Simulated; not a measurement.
# S4Sb4I4, PBE: a self-consistent calculation at fixed positions

Program: an electronic-structure code (development build), plane waves with its own PAW datasets. The cell is strained, with displaced atoms. It was generated, and needn't be a real material.

## Input

Lengths are in Å, energies in eV and positions fractional. Keys for the starting density, mixing and convergence are left out.

```yaml
crystal:
  lattice:
    - [8.187256, -0.085331, -0.041718]
    - [-0.101512, 9.671807, -0.059759]
    - [-0.020441, -0.024614, 4.228241]
  atoms:
    - { symbol: S, position: [0.834065, 0.062577, 0.219555] }
    - { symbol: S, position: [0.168137, 0.939828, 0.727221] }
    - { symbol: S, position: [0.341503, 0.442477, 0.264089] }
    - { symbol: S, position: [0.665467, 0.566947, 0.74891] }
    - { symbol: Sb, position: [0.124803, 0.127385, 0.258294] }
    - { symbol: Sb, position: [0.887816, 0.865792, 0.736948] }
    - { symbol: Sb, position: [0.627265, 0.36416, 0.245982] }
    - { symbol: Sb, position: [0.386627, 0.636976, 0.762257] }
    - { symbol: I, position: [0.514468, 0.824329, 0.227918] }
    - { symbol: I, position: [0.493507, 0.170568, 0.759156] }
    - { symbol: I, position: [0.016368, 0.669285, 0.248838] }
    - { symbol: I, position: [0.992014, 0.323628, 0.73965] }
kpoints:
  mp_grid: { grid: [3, 2, 4], shift: [0.5, 0.5, 0.5] }
magnetization:
  spin_polarized: false
scf:
  occupations: { method: fermi_dirac }
  lower_state_search: "off"
hamiltonian:
  pseudopotentials: { kind: paw }
  xc: pbe
basis:
  ecutwfc: 420
```

## Result

- Free energy: -59600.3017 eV per cell, -4966.6918 eV per atom (its zero depends on the PAW datasets)
- Energy extrapolated to zero smearing: -59600.3014 eV per cell
- Valence electrons: 152
- k-points at the start of the run: 12
- Spin: not polarised

Electrons near each atom are the smooth valence density's integral over a sphere (radii in Å: S 1.32, Sb 1.40, I 1.40). The spheres may overlap, only waves up to 11 Å⁻¹ are summed, and the values aren't ionic charges.

| Atom | Electrons |
|---|---|
| S 1 | 5.25 |
| S 2 | 5.31 |
| S 3 | 5.25 |
| S 4 | 5.28 |
| Sb 5 | 12.90 |
| Sb 6 | 12.92 |
| Sb 7 | 12.87 |
| Sb 8 | 12.95 |
| I 9 | 15.11 |
| I 10 | 15.08 |
| I 11 | 15.08 |
| I 12 | 15.08 |

Long-wave Fourier components of the smooth valence density, as its integral over the cell times exp(-iG·r), in electrons:

| h k l | d, Å | Re | Im |
|---|---|---|---|
| 0 1 0 | 9.670 | 0.67 | 0.60 |
| 1 0 0 | 8.186 | -0.09 | 0.12 |
| 1 -1 0 | 6.313 | 6.18 | -0.16 |
| 1 1 0 | 6.184 | 7.80 | -1.19 |
| 0 2 0 | 4.835 | -23.4 | -1.70 |
| 0 0 1 | 4.228 | 1.23 | 0.08 |
| 1 -2 0 | 4.202 | 24.0 | -2.03 |
| 1 2 0 | 4.125 | -21.8 | 0.10 |
| 2 0 0 | 4.093 | 45.1 | -2.55 |
| 0 1 -1 | 3.891 | -6.14 | 0.74 |
| 0 1 1 | 3.857 | 6.63 | 2.19 |
| 2 -1 0 | 3.798 | 19.7 | -2.30 |
| 1 0 -1 | 3.772 | -4.50 | 0.90 |
| 2 1 0 | 3.741 | -19.7 | 1.67 |

This state isn't known to be the ground state.
